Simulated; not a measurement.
# RbCs3Br4, PBE: a self-consistent calculation at fixed positions

Program: an electronic-structure code (development build), plane waves with its own PAW datasets. The cell is a crystal's, with a point defect. It was generated, and needn't be a real material.

## Input

Lengths are in Å, energies in eV and positions fractional. Keys for the starting density, mixing and convergence are left out.

```yaml
crystal:
  lattice:
    - [8.555555, 0.100244, -0.020632]
    - [0.100244, 8.528424, 0.029337]
    - [-0.010316, 0.014668, 4.239067]
  atoms:
    - { symbol: Rb, position: [0.98602, 0.940412, 0.005432] }
    - { symbol: Cs, position: [0.004159, 0.516346, 0.952318] }
    - { symbol: Cs, position: [0.482558, 0.976343, 0.946203] }
    - { symbol: Cs, position: [0.518401, 0.465583, 0.018845] }
    - { symbol: Br, position: [0.245415, 0.234237, 0.541601] }
    - { symbol: Br, position: [0.172269, 0.712704, 0.496202] }
    - { symbol: Br, position: [0.707635, 0.275958, 0.559674] }
    - { symbol: Br, position: [0.752671, 0.738095, 0.345062] }
kpoints:
  mp_grid: { grid: [2, 2, 4], shift: [0.0, 0.5, 0.0] }
magnetization:
  spin_polarized: false
scf:
  occupations: { method: fermi_dirac }
  lower_state_search: "off"
hamiltonian:
  pseudopotentials: { kind: paw }
  xc: pbe
basis:
  ecutwfc: 420
```

## Result

- Free energy: -31424.6649 eV per cell, -3928.0831 eV per atom (its zero depends on the PAW datasets)
- Energy extrapolated to zero smearing: -31424.6649 eV per cell
- Valence electrons: 64
- k-points at the start of the run: 8
- Spin: not polarised

Electrons near each atom are the smooth valence density's integral over a sphere (radii in Å: Rb 1.40, Cs 1.40, Br 1.40). The spheres may overlap, only waves up to 11 Å⁻¹ are summed, and the values aren't ionic charges.

| Atom | Electrons |
|---|---|
| Rb 1 | 7.48 |
| Cs 2 | 6.75 |
| Cs 3 | 6.69 |
| Cs 4 | 6.73 |
| Br 5 | 6.08 |
| Br 6 | 6.17 |
| Br 7 | 6.14 |
| Br 8 | 6.14 |

Long-wave Fourier components of the smooth valence density, as its integral over the cell times exp(-iG·r), in electrons:

| h k l | d, Å | Re | Im |
|---|---|---|---|
| 1 0 0 | 8.554 | 1.99 | 1.05 |
| 0 1 0 | 8.527 | -2.58 | 3.00 |
| 1 1 0 | 6.111 | -1.47 | 6.38 |
| 1 -1 0 | 5.969 | 0.61 | -9.19 |
| 2 0 0 | 4.277 | 4.55 | -5.70 |
| 0 2 0 | 4.263 | 0.68 | 4.32 |
| 0 0 1 | 4.239 | 4.15 | 1.28 |
| 2 1 0 | 3.859 | 1.78 | 7.57 |
| 1 2 0 | 3.852 | -4.50 | -2.02 |
| 0 1 1 | 3.806 | 7.70 | 4.17 |
| 1 0 -1 | 3.806 | -3.26 | 2.32 |
| 1 0 1 | 3.791 | 3.24 | 1.76 |
| 2 -1 0 | 3.787 | 1.29 | 0.73 |
| 0 1 -1 | 3.785 | -3.77 | 2.89 |

This state isn't known to be the ground state.
